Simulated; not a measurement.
# Ca4Bi2, a composed functional: a self-consistent calculation at fixed positions

Program: an electronic-structure code (development build), plane waves with its own PAW datasets. The cell is a crystal's, with a point defect. It was generated, and needn't be a real material.

## Input

Lengths are in Å, energies in eV and positions fractional. Keys for the starting density, mixing and convergence are left out.

```yaml
crystal:
  lattice:
    - [0.027058, 4.723275, -0.020688]
    - [4.752722, 0.027058, -0.007053]
    - [2.402248, 2.411414, -8.228973]
  atoms:
    - { symbol: Ca, position: [0.493267, 0.970095, 0.000364] }
    - { symbol: Ca, position: [0.02945, 0.526912, 0.971725] }
    - { symbol: Bi, position: [0.335117, 0.326065, 0.323892] }
    - { symbol: Ca, position: [0.654626, 0.650083, 0.673174] }
    - { symbol: Ca, position: [0.161475, 0.123032, 0.722981] }
    - { symbol: Bi, position: [0.840631, 0.860648, 0.277485] }
kpoints:
  mp_grid: { grid: [4, 4, 3], shift: [0.0, 0.0, 0.5] }
magnetization:
  spin_polarized: false
scf:
  occupations: { method: fermi_dirac, width: 0.0316 }
  lower_state_search: "off"
hamiltonian:
  pseudopotentials: { kind: paw }
  xc: { exchange: r2scan, correlation: pbesol }
basis:
  ecutwfc: 500
```

## Result

- Free energy: -32151.2840 eV per cell, -5358.5473 eV per atom (its zero depends on the PAW datasets)
- Energy extrapolated to zero smearing: -32151.2797 eV per cell
- Valence electrons: 70
- k-points at the start of the run: 26
- Spin: not polarised

Electrons near each atom are the smooth valence density's integral over a sphere (radii in Å: Ca 1.40, Bi 1.40). The spheres may overlap, only waves up to 11 Å⁻¹ are summed, and the values aren't ionic charges.

| Atom | Electrons |
|---|---|
| Ca 1 | 8.52 |
| Ca 2 | 8.54 |
| Bi 3 | 12.82 |
| Ca 4 | 8.46 |
| Ca 5 | 8.54 |
| Bi 6 | 12.90 |

Long-wave Fourier components of the smooth valence density, as its integral over the cell times exp(-iG·r), in electrons:

| h k l | d, Å | Re | Im |
|---|---|---|---|
| 0 0 1 | 8.215 | 3.78 | -7.13 |
| 0 1 1 | 4.569 | 1.40 | 1.22 |
| 0 1 0 | 4.562 | 2.90 | 2.16 |
| 1 0 1 | 4.550 | 4.15 | -0.15 |
| 1 0 0 | 4.529 | -0.11 | -2.03 |
| 0 0 2 | 4.107 | -13.3 | 6.45 |
| 0 1 2 | 3.595 | 1.77 | -0.48 |
| 1 0 2 | 3.592 | 3.14 | -0.05 |
| 0 1 -1 | 3.584 | 2.67 | 5.12 |
| 1 0 -1 | 3.561 | 0.61 | -1.15 |
| 1 1 1 | 3.369 | 17.8 | 2.26 |
| 1 -1 0 | 3.331 | 17.4 | 0.01 |
| 1 1 2 | 3.126 | -18.7 | -7.04 |
| 1 1 0 | 3.108 | -20.9 | 4.66 |

This state isn't known to be the ground state.
